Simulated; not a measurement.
# H2Sr2Se2Cu2, r2SCAN: a self-consistent calculation at fixed positions

Program: an electronic-structure code (development build), plane waves with its own PAW datasets. The cell is disordered. It was generated, and needn't be a real material.

## Input

Lengths are in Å, energies in eV and positions fractional. Keys for the starting density, mixing and convergence are left out.

```yaml
crystal:
  lattice:
    - [5.022699, -0.405997, -0.523803]
    - [0.558206, 6.71308, -0.649197]
    - [-0.164946, 0.147995, 4.421372]
  atoms:
    - { symbol: H, position: [0.632401, 0.481994, 0.617374] }
    - { symbol: H, position: [0.49249, 0.222753, 0.97044] }
    - { symbol: Sr, position: [0.396481, 0.562783, 0.122898] }
    - { symbol: Sr, position: [0.011444, 0.969442, 0.287338] }
    - { symbol: Se, position: [0.5244, 0.189876, 0.43739] }
    - { symbol: Se, position: [0.974108, 0.571442, 0.52755] }
    - { symbol: Cu, position: [0.875255, 0.3353, 0.929725] }
    - { symbol: Cu, position: [0.620177, 0.831638, 0.69374] }
kpoints:
  mp_grid: { grid: [4, 3, 4], shift: [0.0, 0.0, 0.0] }
magnetization:
  spin_polarized: false
scf:
  occupations: { method: fermi_dirac }
  lower_state_search: "off"
hamiltonian:
  pseudopotentials: { kind: paw }
  xc: r2scan
basis:
  ecutwfc: 500
```

## Result

- Free energy: -31360.6790 eV per cell, -3920.0849 eV per atom (its zero depends on the PAW datasets)
- Energy extrapolated to zero smearing: -31360.6186 eV per cell
- Valence electrons: 92
- k-points at the start of the run: 26
- Spin: not polarised

Electrons near each atom are the smooth valence density's integral over a sphere (radii in Å: H 0.66, Sr 1.40, Se 1.40, Cu 1.40). The spheres may overlap, only waves up to 11 Å⁻¹ are summed, and the values aren't ionic charges.

| Atom | Electrons |
|---|---|
| H 1 | 0.60 |
| H 2 | 0.54 |
| Sr 3 | 8.16 |
| Sr 4 | 8.10 |
| Se 5 | 15.01 |
| Se 6 | 15.14 |
| Cu 7 | 18.35 |
| Cu 8 | 18.35 |

Long-wave Fourier components of the smooth valence density, as its integral over the cell times exp(-iG·r), in electrons:

| h k l | d, Å | Re | Im |
|---|---|---|---|
| 0 1 0 | 6.753 | -8.46 | -3.36 |
| 1 0 0 | 5.014 | -0.44 | 23.8 |
| 0 0 1 | 4.372 | -12.5 | 9.68 |
| 1 1 0 | 4.031 | -14.2 | -2.02 |
| 1 -1 0 | 4.020 | -19.3 | 3.98 |
| 0 1 -1 | 3.783 | 2.01 | -9.18 |
| 0 1 1 | 3.567 | -17.2 | -13.1 |
| 1 0 -1 | 3.556 | 25.8 | 2.14 |
| 0 2 0 | 3.376 | -7.95 | 7.49 |
| 1 1 -1 | 3.220 | 7.28 | -2.73 |
| 1 0 1 | 3.085 | -7.90 | -1.69 |
| 1 -1 -1 | 3.078 | 15.7 | 24.6 |
| 1 -1 1 | 2.854 | -15.0 | 8.06 |
| 1 2 0 | 2.804 | -0.45 | -8.51 |

This state isn't known to be the ground state.
